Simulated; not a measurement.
# Ga3Pt5, r2SCAN: a self-consistent calculation at fixed positions

Program: an electronic-structure code (development build), plane waves with its own PAW datasets. The cell is a crystal's, with a point defect. It was generated, and needn't be a real material.

## Input

Lengths are in Å, energies in eV and positions fractional. Keys for the starting density, mixing and convergence are left out.

```yaml
crystal:
  lattice:
    - [3.876948, 3.510422, 0.03305]
    - [4.043004, -3.689669, -0.056156]
    - [0.011359, -0.047336, -3.925125]
  atoms:
    - { symbol: Ga, position: [0.272741, 0.291256, 0.614749] }
    - { symbol: Pt, position: [0.692806, 0.761385, 0.489159] }
    - { symbol: Pt, position: [0.479971, 0.003654, 0.960823] }
    - { symbol: Ga, position: [0.990878, 0.521678, 0.062221] }
    - { symbol: Pt, position: [0.538048, 0.467548, 0.042829] }
    - { symbol: Ga, position: [0.957523, 0.020405, 0.021161] }
    - { symbol: Pt, position: [0.222386, 0.752278, 0.538346] }
    - { symbol: Pt, position: [0.773634, 0.257519, 0.464278] }
kpoints:
  mp_grid: { grid: [4, 4, 5], shift: [0.5, 0.5, 0.0] }
magnetization:
  spin_polarized: false
scf:
  occupations: { method: cold, width: 0.2004 }
  lower_state_search: "off"
hamiltonian:
  pseudopotentials: { kind: paw }
  xc: r2scan
basis:
  ecutwfc: 500
```

## Result

- Free energy: -74054.3359 eV per cell, -9256.7920 eV per atom (its zero depends on the PAW datasets)
- Energy extrapolated to zero smearing: -74054.3367 eV per cell
- Valence electrons: 129
- k-points at the start of the run: 40
- Spin: not polarised

Electrons near each atom are the smooth valence density's integral over a sphere (radii in Å: Ga 1.40, Pt 1.40). The spheres may overlap, only waves up to 11 Å⁻¹ are summed, and the values aren't ionic charges.

| Atom | Electrons |
|---|---|
| Ga 1 | 12.69 |
| Pt 2 | 17.46 |
| Pt 3 | 17.50 |
| Ga 4 | 12.50 |
| Pt 5 | 17.62 |
| Ga 6 | 12.47 |
| Pt 7 | 17.29 |
| Pt 8 | 17.61 |

Long-wave Fourier components of the smooth valence density, as its integral over the cell times exp(-iG·r), in electrons:

| h k l | d, Å | Re | Im |
|---|---|---|---|
| 0 1 0 | 5.448 | -1.99 | 0.93 |
| 1 0 0 | 5.206 | -9.58 | 8.31 |
| 1 1 0 | 3.957 | 3.95 | 0.19 |
| 0 0 1 | 3.924 | -1.43 | 0.53 |
| 1 -1 0 | 3.596 | -5.26 | -0.05 |
| 0 1 1 | 3.217 | 3.55 | -0.57 |
| 1 0 -1 | 3.155 | -16.4 | 5.43 |
| 0 1 -1 | 3.152 | 1.02 | -13.6 |
| 1 0 1 | 3.112 | 10.9 | -4.70 |
| 1 1 1 | 2.793 | -5.89 | -6.38 |
| 1 1 -1 | 2.779 | -0.42 | 8.63 |
| 0 2 0 | 2.724 | -1.41 | 5.76 |
| 1 -1 -1 | 2.684 | 3.37 | -10.1 |
| 1 -1 1 | 2.620 | 2.00 | -5.18 |

This state isn't known to be the ground state.
